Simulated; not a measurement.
# GaHSnBa, PBE: a self-consistent calculation at fixed positions

Program: an electronic-structure code (development build), plane waves with its own PAW datasets. The cell matches entry 4124025 of the Crystallography Open Database, at 0.961 times its volume per atom.

## Input

Lengths are in Å, energies in eV and positions fractional. Keys for the starting density, mixing and convergence are left out.

```yaml
crystal:
  lattice:
    - [4.53136486, 0.0, 0.0]
    - [-2.26568243, 3.92427803, 0.0]
    - [0.0, 0.0, 5.35475591]
  atoms:
    - { symbol: Ga, position: [0.6667, 0.3333, 0.5877] }
    - { symbol: H, position: [0.6667, 0.3333, 0.9092] }
    - { symbol: Sn, position: [0.3333, 0.6667, 0.4594] }
    - { symbol: Ba, position: [0.0, 0.0, 0.0] }
kpoints:
  mp_grid: { grid: [5, 5, 4], shift: [0.0, 0.0, 0.5] }
magnetization:
  spin_polarized: false
scf:
  occupations: { method: gaussian, width: 0.0382 }
  lower_state_search: "off"
hamiltonian:
  pseudopotentials: { kind: paw }
  xc: pbe
basis:
  ecutwfc: 420
```

## Result

- Free energy: -15774.6597 eV per cell, -3943.6649 eV per atom (its zero depends on the PAW datasets)
- Energy extrapolated to zero smearing: -15774.6597 eV per cell
- Valence electrons: 38
- k-points at the start of the run: 30
- Spin: not polarised

Electrons near each atom are the smooth valence density's integral over a sphere (radii in Å: Ga 1.40, H 0.66, Sn 1.40, Ba 1.40). The spheres may overlap, only waves up to 11 Å⁻¹ are summed, and the values aren't ionic charges.

| Atom | Electrons |
|---|---|
| Ga 1 | 12.09 |
| H 2 | 0.67 |
| Sn 3 | 12.38 |
| Ba 4 | 7.35 |

Long-wave Fourier components of the smooth valence density, as its integral over the cell times exp(-iG·r), in electrons:

| h k l | d, Å | Re | Im |
|---|---|---|---|
| 0 0 1 | 5.355 | -13.3 | 3.52 |
| 1 0 0 | 3.924 | -5.53 | 0.97 |
| 0 1 0 | 3.924 | -5.53 | -0.97 |
| 1 -1 0 | 3.924 | -5.55 | -0.97 |
| 0 1 1 | 3.165 | 18.0 | -2.35 |
| 0 1 -1 | 3.165 | 5.05 | 0.73 |
| 1 0 1 | 3.165 | 5.05 | -0.73 |
| 1 0 -1 | 3.165 | 18.0 | 2.35 |
| 1 -1 1 | 3.165 | 18.0 | -2.35 |
| 1 -1 -1 | 3.165 | 5.06 | 0.74 |
| 0 0 2 | 2.677 | 13.1 | -3.43 |
| 1 1 0 | 2.266 | 15.8 | 0.00 |
| 1 -2 0 | 2.266 | 15.8 | 0.00 |
| 2 -1 0 | 2.266 | 15.8 | 0.00 |

This state isn't known to be the ground state.
